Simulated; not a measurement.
# SnBi2BrH4, r2SCAN: a self-consistent calculation at fixed positions

Program: an electronic-structure code (development build), plane waves with its own PAW datasets. The cell is a known structure type with other elements put in, then strained and with its atoms displaced. It was generated, and needn't be a real material.

## Input

Lengths are in Å, energies in eV and positions fractional. Keys for the starting density, mixing and convergence are left out.

```yaml
crystal:
  lattice:
    - [3.8699, -0.010839, -0.011928]
    - [-0.010839, 3.909159, -0.051462]
    - [-0.028289, -0.122049, 9.242262]
  atoms:
    - { symbol: Sn, position: [0.943239, 0.930891, 0.982216] }
    - { symbol: Bi, position: [0.486618, 0.464829, 0.752016] }
    - { symbol: Bi, position: [0.499686, 0.492969, 0.302095] }
    - { symbol: Br, position: [0.004692, 0.989987, 0.540416] }
    - { symbol: H, position: [0.505178, 0.938538, 0.855908] }
    - { symbol: H, position: [0.963812, 0.540087, 0.839398] }
    - { symbol: H, position: [0.456694, 0.983533, 0.13076] }
    - { symbol: H, position: [0.957172, 0.512639, 0.170063] }
kpoints:
  mp_grid: { grid: [5, 5, 2], shift: [0.5, 0.0, 0.0] }
magnetization:
  spin_polarized: false
scf:
  occupations: { method: fermi_dirac }
  lower_state_search: "off"
hamiltonian:
  pseudopotentials: { kind: paw }
  xc: r2scan
basis:
  ecutwfc: 500
```

## Result

- Free energy: -33713.5092 eV per cell, -4214.1886 eV per atom (its zero depends on the PAW datasets)
- Energy extrapolated to zero smearing: -33713.4604 eV per cell
- Valence electrons: 55
- k-points at the start of the run: 26
- Spin: not polarised

Electrons near each atom are the smooth valence density's integral over a sphere (radii in Å: Sn 1.40, Bi 1.40, Br 1.40, H 0.66). The spheres may overlap, only waves up to 11 Å⁻¹ are summed, and the values aren't ionic charges.

| Atom | Electrons |
|---|---|
| Sn 1 | 12.12 |
| Bi 2 | 12.78 |
| Bi 3 | 12.61 |
| Br 4 | 6.06 |
| H 5 | 0.65 |
| H 6 | 0.67 |
| H 7 | 0.56 |
| H 8 | 0.59 |

Long-wave Fourier components of the smooth valence density, as its integral over the cell times exp(-iG·r), in electrons:

| h k l | d, Å | Re | Im |
|---|---|---|---|
| 0 0 1 | 9.240 | 4.68 | 3.81 |
| 0 0 2 | 4.620 | -6.07 | 6.97 |
| 0 1 0 | 3.908 | -6.52 | 2.41 |
| 1 0 0 | 3.870 | -6.44 | 2.63 |
| 0 1 -1 | 3.634 | 6.90 | 2.51 |
| 1 0 -1 | 3.577 | 7.28 | 2.00 |
| 0 1 1 | 3.566 | 8.58 | 5.67 |
| 1 0 1 | 3.562 | 7.84 | 4.72 |
| 0 0 3 | 3.080 | 9.40 | 1.28 |
| 0 1 -2 | 3.023 | 24.9 | 10.2 |
| 1 0 -2 | 2.976 | 24.2 | 7.78 |
| 1 0 2 | 2.958 | 22.4 | -1.41 |
| 0 1 2 | 2.946 | 22.9 | 0.49 |
| 1 -1 0 | 2.758 | 21.7 | -2.47 |

This state isn't known to be the ground state.
